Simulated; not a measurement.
# P2Te2Pb2, revPBE: a self-consistent calculation at fixed positions

Program: an electronic-structure code (development build), plane waves with its own PAW datasets. The cell is disordered. It was generated, and needn't be a real material.

## Input

Lengths are in Å, energies in eV and positions fractional. Keys for the starting density, mixing and convergence are left out.

```yaml
crystal:
  lattice:
    - [5.838832, -1.040457, -0.248133]
    - [-1.113179, 6.260144, 0.182454]
    - [-1.210266, 0.118651, 4.457039]
  atoms:
    - { symbol: P, position: [0.266811, 0.050305, 0.516597] }
    - { symbol: P, position: [0.412915, 0.324912, 0.083112] }
    - { symbol: Te, position: [0.067936, 0.403094, 0.527425] }
    - { symbol: Te, position: [0.80303, 0.028412, 0.039658] }
    - { symbol: Pb, position: [0.24897, 0.758797, 0.049271] }
    - { symbol: Pb, position: [0.709892, 0.667134, 0.558699] }
kpoints:
  mp_grid: { grid: [4, 3, 4], shift: [0.5, 0.5, 0.5] }
magnetization:
  spin_polarized: false
scf:
  occupations: { method: fermi_dirac }
  lower_state_search: "off"
hamiltonian:
  pseudopotentials: { kind: paw }
  xc: revpbe
basis:
  ecutwfc: 420
```

## Result

- Free energy: -39320.4821 eV per cell, -6553.4137 eV per atom (its zero depends on the PAW datasets)
- Energy extrapolated to zero smearing: -39320.4159 eV per cell
- Valence electrons: 70
- k-points at the start of the run: 24
- Spin: not polarised

Electrons near each atom are the smooth valence density's integral over a sphere (radii in Å: P 1.39, Te 1.40, Pb 1.40). The spheres may overlap, only waves up to 11 Å⁻¹ are summed, and the values aren't ionic charges.

| Atom | Electrons |
|---|---|
| P 1 | 4.16 |
| P 2 | 4.11 |
| Te 3 | 14.03 |
| Te 4 | 14.01 |
| Pb 5 | 11.99 |
| Pb 6 | 11.96 |

Long-wave Fourier components of the smooth valence density, as its integral over the cell times exp(-iG·r), in electrons:

| h k l | d, Å | Re | Im |
|---|---|---|---|
| 0 1 0 | 5.968 | -0.98 | 6.75 |
| 1 0 0 | 5.335 | 10.1 | 1.22 |
| 1 -1 0 | 4.863 | -1.33 | 14.9 |
| 0 0 1 | 4.403 | -0.35 | -1.58 |
| 1 0 -1 | 4.008 | -3.03 | -2.08 |
| 1 -1 -1 | 3.783 | -9.59 | 0.78 |
| 0 1 -1 | 3.554 | 20.6 | 9.30 |
| 0 1 1 | 3.532 | 19.6 | -0.69 |
| 1 1 0 | 3.447 | -3.80 | 1.12 |
| 1 -2 0 | 3.078 | -6.18 | 2.44 |
| 1 1 -1 | 3.005 | 21.0 | 24.0 |
| 1 0 1 | 2.999 | -7.04 | 0.30 |
| 0 2 0 | 2.984 | 1.23 | 0.32 |
| 1 -1 1 | 2.913 | -5.33 | 6.12 |

This state isn't known to be the ground state.
